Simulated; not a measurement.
# Pu6Co2, PBE with spin-orbit coupling: a self-consistent calculation at fixed positions

Program: an electronic-structure code (development build), plane waves with its own PAW datasets. The cell matches entry 2310303 of the Crystallography Open Database, at 1.044 times its volume per atom.

## Input

Lengths are in Å, energies in eV and positions fractional. Keys for the starting density, mixing and convergence are left out.

```yaml
crystal:
  lattice:
    - [3.525744, 0.0, 0.0]
    - [1.762872, -5.568138, 0.0]
    - [0.0, 0.0, -9.354635]
  atoms:
    - { symbol: Pu, position: [0.0778, 0.8444, 0.75] }
    - { symbol: Pu, position: [0.9222, 0.1556, 0.25] }
    - { symbol: Pu, position: [0.3678, 0.2644, 0.9467] }
    - { symbol: Pu, position: [0.6322, 0.7356, 0.4467] }
    - { symbol: Pu, position: [0.6322, 0.7356, 0.0533] }
    - { symbol: Pu, position: [0.3678, 0.2644, 0.5533] }
    - { symbol: Co, position: [0.778, 0.444, 0.75] }
    - { symbol: Co, position: [0.222, 0.556, 0.25] }
kpoints:
  mp_grid: { grid: [5, 3, 2], shift: [0.5, 0.5, 0.5] }
magnetization:
  noncollinear: true
  spin_orbit: true
scf:
  occupations: { method: gaussian, width: 0.0103 }
hamiltonian:
  pseudopotentials: { kind: paw_fr }
  xc: pbe
basis:
  ecutwfc: 420
```

## Result

- Free energy: -101266.0312 eV per cell, -12658.2539 eV per atom (its zero depends on the PAW datasets)
- Energy extrapolated to zero smearing: -101266.0307 eV per cell
- Valence electrons: 130
- k-points at the start of the run: 8
- Spin: spinor wavefunctions, with every site's spin moment under 0.01 μB

Electrons near each atom are the smooth valence density's integral over a sphere (radii in Å: Pu 1.40, Co 1.39). The spheres may overlap, only waves up to 11 Å⁻¹ are summed, and the values aren't ionic charges.

| Atom | Electrons |
|---|---|
| Pu 1 | 13.26 |
| Pu 2 | 13.26 |
| Pu 3 | 13.35 |
| Pu 4 | 13.35 |
| Pu 5 | 13.35 |
| Pu 6 | 13.35 |
| Co 7 | 16.83 |
| Co 8 | 16.83 |

Long-wave Fourier components of the smooth valence density, as the integral over the cell of the density times exp(-iG·r), in electrons:

| h k l | d, Å | Re | Im |
|---|---|---|---|
| 0 1 0 | 5.568 | -19.6 | 0.00 |
| 0 1 1 | 4.785 | 6.32 | 0.00 |
| 0 1 -1 | 4.785 | -6.32 | 0.00 |
| 0 0 2 | 4.677 | -16.9 | 0.00 |
| 0 1 2 | 3.581 | 13.0 | 0.00 |
| 0 1 -2 | 3.581 | 13.0 | 0.00 |
| 1 0 0 | 3.361 | -3.27 | 0.00 |
| 1 1 0 | 3.361 | -3.27 | 0.00 |
| 1 0 1 | 3.163 | -10.5 | 0.00 |
| 1 0 -1 | 3.163 | 10.5 | 0.00 |
| 1 1 1 | 3.163 | 10.5 | 0.00 |
| 1 1 -1 | 3.163 | -10.5 | 0.00 |
| 0 2 0 | 2.784 | -12.5 | 0.00 |
| 1 0 2 | 2.730 | -29.1 | 0.00 |

A later search on this cell and these settings reached a state 631 meV per atom lower, so the state above isn't the ground state. An open f shell has many self-consistent states, and a run often ends in a higher one.
